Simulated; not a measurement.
# Ti2O6Th, PBE: a self-consistent calculation at fixed positions

Program: an electronic-structure code (development build), plane waves with its own PAW datasets. The cell matches entry 2310475 of the Crystallography Open Database, at 1.017 times its volume per atom.

## Input

Lengths are in Å, energies in eV and positions fractional. Keys for the starting density, mixing and convergence are left out.

```yaml
crystal:
  lattice:
    - [0.0, 3.845076, 0.0]
    - [4.938068, -1.922538, 0.0]
    - [-1.525442, 1.922538, -6.1973]
  atoms:
    - { symbol: Ti, position: [0.822, 0.2495, 0.6055] }
    - { symbol: Ti, position: [0.178, 0.7505, 0.3945] }
    - { symbol: O, position: [0.298, 0.185, 0.589] }
    - { symbol: O, position: [0.702, 0.815, 0.411] }
    - { symbol: Th, position: [0.0, 0.0, 0.0] }
    - { symbol: O, position: [0.974, 0.634, 0.686] }
    - { symbol: O, position: [0.026, 0.366, 0.314] }
    - { symbol: O, position: [0.66, 0.203, 0.883] }
    - { symbol: O, position: [0.34, 0.797, 0.117] }
kpoints:
  mp_grid: { grid: [5, 4, 3], shift: [0.0, 0.0, 0.0] }
magnetization:
  spin_polarized: false
scf:
  occupations: { method: methfessel_paxton, width: 0.0757 }
  lower_state_search: "off"
hamiltonian:
  pseudopotentials: { kind: paw }
  xc: pbe
basis:
  ecutwfc: 420
```

## Result

- Free energy: -21652.4526 eV per cell, -2405.8281 eV per atom (its zero depends on the PAW datasets)
- Energy extrapolated to zero smearing: -21652.4526 eV per cell
- Valence electrons: 72
- k-points at the start of the run: 31
- Spin: not polarised

Electrons near each atom are the smooth valence density's integral over a sphere (radii in Å: Ti 1.40, O 0.95, Th 1.40). The spheres may overlap, only waves up to 11 Å⁻¹ are summed, and the values aren't ionic charges.

| Atom | Electrons |
|---|---|
| Ti 1 | 12.08 |
| Ti 2 | 12.08 |
| O 3 | 5.73 |
| O 4 | 5.73 |
| Th 5 | 8.58 |
| O 6 | 5.76 |
| O 7 | 5.76 |
| O 8 | 5.76 |
| O 9 | 5.76 |

Long-wave Fourier components of the smooth valence density, as its integral over the cell times exp(-iG·r), in electrons:

| h k l | d, Å | Re | Im |
|---|---|---|---|
| 0 0 1 | 6.197 | -13.0 | 0.00 |
| 0 1 0 | 4.795 | 7.52 | 0.00 |
| 0 1 -1 | 4.326 | -7.61 | 0.00 |
| 1 0 0 | 3.514 | 13.5 | 0.00 |
| 1 -1 1 | 3.514 | 13.5 | 0.00 |
| 0 1 1 | 3.418 | 20.2 | 0.00 |
| 1 0 1 | 3.351 | -16.4 | 0.00 |
| 1 -1 0 | 3.351 | -16.4 | 0.00 |
| 0 0 2 | 3.099 | 6.15 | 0.00 |
| 0 1 -2 | 2.943 | 17.4 | 0.00 |
| 1 0 -1 | 2.828 | 3.52 | 0.00 |
| 1 -1 2 | 2.828 | 3.52 | 0.00 |
| 1 0 2 | 2.589 | -4.73 | 0.00 |
| 1 -1 -1 | 2.589 | -4.73 | 0.00 |

This state isn't known to be the ground state.
